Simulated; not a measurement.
# C2H6, BLYP: a self-consistent calculation at fixed positions

Program: an electronic-structure code (development build), plane waves with its own PAW datasets. The system is an isolated atom, molecule or cluster in a periodic box.

## Input

Lengths are in Å, energies in eV and positions fractional. Keys for the starting density, mixing and convergence are left out.

```yaml
crystal:
  lattice:
    - [12.630061, 0.0, 0.0]
    - [0.0, 13.004657, 0.0]
    - [0.0, 0.0, 12.720055]
  atoms:
    - { symbol: C, position: [0.455335002, 0.449968188, 0.451404573] }
    - { symbol: C, position: [0.512981991, 0.534778557, 0.513747688] }
    - { symbol: H, position: [0.403910469, 0.48129775, 0.401052833] }
    - { symbol: H, position: [0.522520888, 0.410651593, 0.404272263] }
    - { symbol: H, position: [0.42491689, 0.39227592, 0.506046254] }
    - { symbol: H, position: [0.501377384, 0.518803769, 0.598947167] }
    - { symbol: H, position: [0.596089531, 0.538101119, 0.499086481] }
    - { symbol: H, position: [0.47131468, 0.60772408, 0.496135292] }
kpoints:
  mp_grid: { grid: [1, 1, 1], shift: [0.0, 0.0, 0.0] }
magnetization:
  spin_polarized: false
scf:
  occupations: { method: fixed }
  lower_state_search: "off"
hamiltonian:
  pseudopotentials: { kind: paw }
  xc: blyp
basis:
  ecutwfc: 420
```

## Result

- Free energy: -600.2897 eV per cell, -75.0362 eV per atom (its zero depends on the PAW datasets)
- Valence electrons: 14
- k-points at the start of the run: 1
- Spin: not polarised

Electrons near each atom are the smooth valence density's integral over a sphere (radii in Å: C 1.06, H 0.66). The spheres may overlap, only waves up to 11 Å⁻¹ are summed, and the values aren't ionic charges.

| Atom | Electrons |
|---|---|
| C 1 | 4.64 |
| C 2 | 4.59 |
| H 3 | 1.01 |
| H 4 | 0.81 |
| H 5 | 0.88 |
| H 6 | 0.86 |
| H 7 | 0.91 |
| H 8 | 0.86 |

Long-wave Fourier components of the smooth valence density, as its integral over the cell times exp(-iG·r), in electrons:

| h k l | d, Å | Re | Im |
|---|---|---|---|
| 0 1 0 | 13.005 | -12.7 | -0.65 |
| 0 0 1 | 12.720 | -12.9 | -1.38 |
| 1 0 0 | 12.630 | -13.0 | -1.23 |
| 0 1 1 | 9.093 | 10.9 | 1.70 |
| 0 1 -1 | 9.093 | 12.5 | -0.72 |
| 1 1 0 | 9.060 | 11.1 | 1.60 |
| 1 -1 0 | 9.060 | 12.5 | 0.51 |
| 1 0 1 | 8.963 | 11.4 | 2.27 |
| 1 0 -1 | 8.963 | 12.5 | -0.13 |
| 1 1 1 | 7.380 | -8.87 | -2.26 |
| 1 1 -1 | 7.380 | -11.5 | -0.35 |
| 1 -1 1 | 7.380 | -11.7 | -1.64 |
| 1 -1 -1 | 7.380 | -11.3 | 0.62 |
| 0 2 0 | 6.502 | 9.47 | 0.99 |

This state isn't known to be the ground state.
